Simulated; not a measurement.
# Cs2Zr2Cu2Se6, r2SCAN: a self-consistent calculation at fixed positions

Program: an electronic-structure code (development build), plane waves with its own PAW datasets. The cell is a slab in vacuum. It was generated, and needn't be a real material.

## Input

Lengths are in Å, energies in eV and positions fractional. Keys for the starting density, mixing and convergence are left out.

```yaml
crystal:
  lattice:
    - [3.891207, 0.0, 0.0]
    - [-0.264972, 9.936303, 0.0]
    - [0.0, 0.0, 22.83869464]
  atoms:
    - { symbol: Cs, position: [0.801881, 0.234435, 0.38120802] }
    - { symbol: Cs, position: [0.306109, 0.759986, 0.37217539] }
    - { symbol: Zr, position: [0.323456, 0.959723, 0.5515365] }
    - { symbol: Zr, position: [0.306965, 0.454856, 0.54700546] }
    - { symbol: Cu, position: [0.848138, 0.205338, 0.57102333] }
    - { symbol: Cu, position: [0.791714, 0.729175, 0.52205425] }
    - { symbol: Se, position: [0.779375, 0.999601, 0.62782461] }
    - { symbol: Se, position: [0.781035, 0.520418, 0.47094637] }
    - { symbol: Se, position: [0.775858, 0.923789, 0.47050555] }
    - { symbol: Se, position: [0.823811, 0.413446, 0.62348599] }
    - { symbol: Se, position: [0.367546, 0.213897, 0.51027901] }
    - { symbol: Se, position: [0.288971, 0.709495, 0.59054103] }
kpoints:
  mp_grid: { grid: [5, 2, 1], shift: [0.0, 0.0, 0.0] }
magnetization:
  spin_polarized: false
scf:
  occupations: { method: fermi_dirac, width: 0.0856 }
  lower_state_search: "off"
hamiltonian:
  pseudopotentials: { kind: paw }
  xc: r2scan
efield:
  axis: 3
  dipole_correction: true
basis:
  ecutwfc: 500
```

## Result

- Free energy: -65905.4625 eV per cell, -5492.1219 eV per atom (its zero depends on the PAW datasets)
- Energy extrapolated to zero smearing: -65905.4244 eV per cell
- Valence electrons: 176
- k-points at the start of the run: 6
- Spin: not polarised

Electrons near each atom are the smooth valence density's integral over a sphere (radii in Å: Cs 1.40, Zr 1.40, Cu 1.40, Se 1.40). The spheres may overlap, only waves up to 11 Å⁻¹ are summed, and the values aren't ionic charges.

| Atom | Electrons |
|---|---|
| Cs 1 | 6.68 |
| Cs 2 | 6.68 |
| Zr 3 | 10.05 |
| Zr 4 | 10.02 |
| Cu 5 | 18.77 |
| Cu 6 | 18.78 |
| Se 7 | 15.14 |
| Se 8 | 15.22 |
| Se 9 | 15.30 |
| Se 10 | 15.14 |
| Se 11 | 15.35 |
| Se 12 | 15.16 |

Long-wave Fourier components of the smooth valence density, as its integral over the cell times exp(-iG·r), in electrons:

| h k l | d, Å | Re | Im |
|---|---|---|---|
| 0 0 1 | 22.839 | -154 | 32.2 |
| 0 0 2 | 11.419 | 99.1 | -52.4 |
| 0 1 0 | 9.936 | 4.28 | 1.31 |
| 0 1 1 | 9.111 | 2.64 | -0.84 |
| 0 1 -1 | 9.111 | -8.58 | -3.89 |
| 0 0 3 | 7.613 | -40.3 | 53.6 |
| 0 1 2 | 7.496 | -8.27 | 2.64 |
| 0 1 -2 | 7.496 | 8.51 | 7.20 |
| 0 1 3 | 6.043 | 9.76 | -5.52 |
| 0 1 -3 | 6.043 | -5.42 | -9.57 |
| 0 0 4 | 5.710 | 2.11 | -38.0 |
| 0 2 0 | 4.968 | -9.99 | 2.45 |
| 0 1 4 | 4.950 | -7.52 | 7.48 |
| 0 1 -4 | 4.950 | 2.46 | 10.2 |

This state isn't known to be the ground state.
